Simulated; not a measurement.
# FeO2Li, PBEsol with spin-orbit coupling: a self-consistent calculation at fixed positions

Program: an electronic-structure code (development build), plane waves with its own PAW datasets. The cell is a known structure type with other elements put in, at an estimated volume. It was generated, and needn't be a real material.

## Input

Lengths are in Å, energies in eV and positions fractional. Keys for the starting density, mixing and convergence are left out.

```yaml
crystal:
  lattice:
    - [2.81323734, 0.0, 0.0]
    - [-1.40661867, 2.4363413, 0.0]
    - [-1.40661867, 0.81211343, 4.88270579]
  atoms:
    - { symbol: Fe, position: [0.5, 0.5, 0.5], spin: 4, spin_axis: [-0.13393, 0.22089, -0.96606] }
    - { symbol: O, position: [0.2418, 0.7582, 0.7254] }
    - { symbol: O, position: [0.7582, 0.2418, 0.2746] }
    - { symbol: Li, position: [0.0, 0.0, 0.0] }
kpoints:
  mp_grid: { grid: [7, 7, 4], shift: [0.5, 0.5, 0.0] }
magnetization:
  noncollinear: true
  spin_orbit: true
scf:
  occupations: { method: fermi_dirac }
hamiltonian:
  pseudopotentials: { kind: paw_fr }
  xc: pbesol
basis:
  ecutwfc: 420
```

## Result

- Free energy: -5775.0991 eV per cell, -1443.7748 eV per atom (its zero depends on the PAW datasets)
- Energy extrapolated to zero smearing: -5775.0541 eV per cell
- Valence electrons: 31
- k-points at the start of the run: 99
- Spin: spinor wavefunctions
- Total spin moment of the cell: about (-0.1, 0.2, -1.0) μB

Electrons near each atom are the smooth valence density's integral over a sphere (radii in Å: Fe 1.40, O 0.95, Li 1.40). The spheres may overlap, only waves up to 11 Å⁻¹ are summed, and the values aren't ionic charges. The spin moments are the program's own, under a smooth weight round each atom that overlaps its neighbours', so an atom can show some of a neighbour's spin and they needn't add up to the total.

| Atom | Electrons | Spin moment (x, y, z), μB |
|---|---|---|
| Fe 1 | 16.70 | -0.13, 0.21, -0.91 |
| O 2 | 5.69 | -0.02, 0.03, -0.12 |
| O 3 | 5.69 | -0.02, 0.03, -0.12 |
| Li 4 | 3.39 | 0.00, 0.00, 0.00 |

Long-wave Fourier components of the smooth valence density, as its integral over the cell times exp(-iG·r), in electrons:

| h k l | d, Å | Re | Im |
|---|---|---|---|
| 0 0 1 | 4.883 | -13.1 | 0.00 |
| 0 0 2 | 2.441 | 4.40 | 0.00 |
| 0 1 0 | 2.403 | -7.80 | 0.00 |
| 1 0 0 | 2.403 | -7.80 | 0.00 |
| 1 -1 -1 | 2.403 | -7.80 | 0.00 |
| 0 1 1 | 2.312 | 4.04 | 0.00 |
| 1 0 -1 | 2.312 | 4.04 | 0.00 |
| 1 -1 0 | 2.312 | 4.04 | 0.00 |
| 0 1 -1 | 2.028 | 16.0 | 0.00 |
| 1 0 1 | 2.028 | 16.0 | 0.00 |
| 1 -1 -2 | 2.028 | 16.0 | 0.00 |
| 0 1 2 | 1.873 | -5.08 | 0.00 |
| 1 0 -2 | 1.873 | -5.08 | 0.00 |
| 1 -1 1 | 1.873 | -5.08 | 0.00 |

This state isn't known to be the ground state.
